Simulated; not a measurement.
# Nb2S4, PBE: a self-consistent calculation at fixed positions

Program: an electronic-structure code (development build), plane waves with its own PAW datasets. The cell is a known structure type with other elements put in, at an estimated volume. It was generated, and needn't be a real material.

## Input

Lengths are in Å, energies in eV and positions fractional. Keys for the starting density, mixing and convergence are left out.

```yaml
crystal:
  lattice:
    - [1.6059752, 2.78162944, 0.0]
    - [-1.6059752, 2.78162944, 0.0]
    - [0.0, 0.0, 12.54189877]
  atoms:
    - { symbol: Nb, position: [0.3333, 0.3334, 0.25], spin: 1, spin_axis: [0.0, 0.0, 1.0] }
    - { symbol: Nb, position: [0.6666, 0.6667, 0.75], spin: -1, spin_axis: [0.0, 0.0, 1.0] }
    - { symbol: S, position: [0.3333, 0.3334, 0.621] }
    - { symbol: S, position: [0.6666, 0.6667, 0.121] }
    - { symbol: S, position: [0.3333, 0.3334, 0.879] }
    - { symbol: S, position: [0.6667, 0.6667, 0.379] }
kpoints:
  mp_grid: { grid: [6, 6, 2], shift: [0.0, 0.0, 0.0] }
magnetization:
  noncollinear: true
  spin_orbit: false
scf:
  occupations: { method: fermi_dirac }
hamiltonian:
  pseudopotentials: { kind: paw }
  xc: pbe
basis:
  ecutwfc: 420
```

## Result

- Free energy: -12718.8943 eV per cell, -2119.8157 eV per atom (its zero depends on the PAW datasets)
- Energy extrapolated to zero smearing: -12718.8229 eV per cell
- Valence electrons: 50
- k-points at the start of the run: 40
- Spin: spinor wavefunctions, with every site's spin moment under 0.01 μB

Electrons near each atom are the smooth valence density's integral over a sphere (radii in Å: Nb 1.40, S 1.32). The spheres may overlap, only waves up to 11 Å⁻¹ are summed, and the values aren't ionic charges.

| Atom | Electrons |
|---|---|
| Nb 1 | 11.59 |
| Nb 2 | 11.59 |
| S 3 | 5.45 |
| S 4 | 5.45 |
| S 5 | 5.45 |
| S 6 | 5.45 |

Long-wave Fourier components of the smooth valence density, as its integral over the cell times exp(-iG·r), in electrons:

| h k l | d, Å | Re | Im |
|---|---|---|---|
| 0 0 2 | 6.271 | -20.8 | 0.00 |
| 0 0 4 | 3.135 | 2.95 | 0.00 |
| 0 1 0 | 2.782 | -10.8 | 0.00 |
| 1 0 0 | 2.782 | -10.8 | 0.00 |
| 1 1 0 | 2.782 | -10.8 | 0.00 |
| 0 1 1 | 2.716 | -5.17 | 0.00 |
| 0 1 -1 | 2.716 | 5.17 | 0.00 |
| 1 0 1 | 2.716 | -5.17 | 0.00 |
| 1 0 -1 | 2.716 | 5.17 | 0.00 |
| 1 1 1 | 2.716 | 5.17 | 0.00 |
| 1 1 -1 | 2.716 | -5.17 | 0.00 |
| 0 1 2 | 2.543 | 5.38 | 0.00 |
| 0 1 -2 | 2.543 | 5.38 | 0.00 |
| 1 0 2 | 2.543 | 5.38 | 0.00 |

This state isn't known to be the ground state.
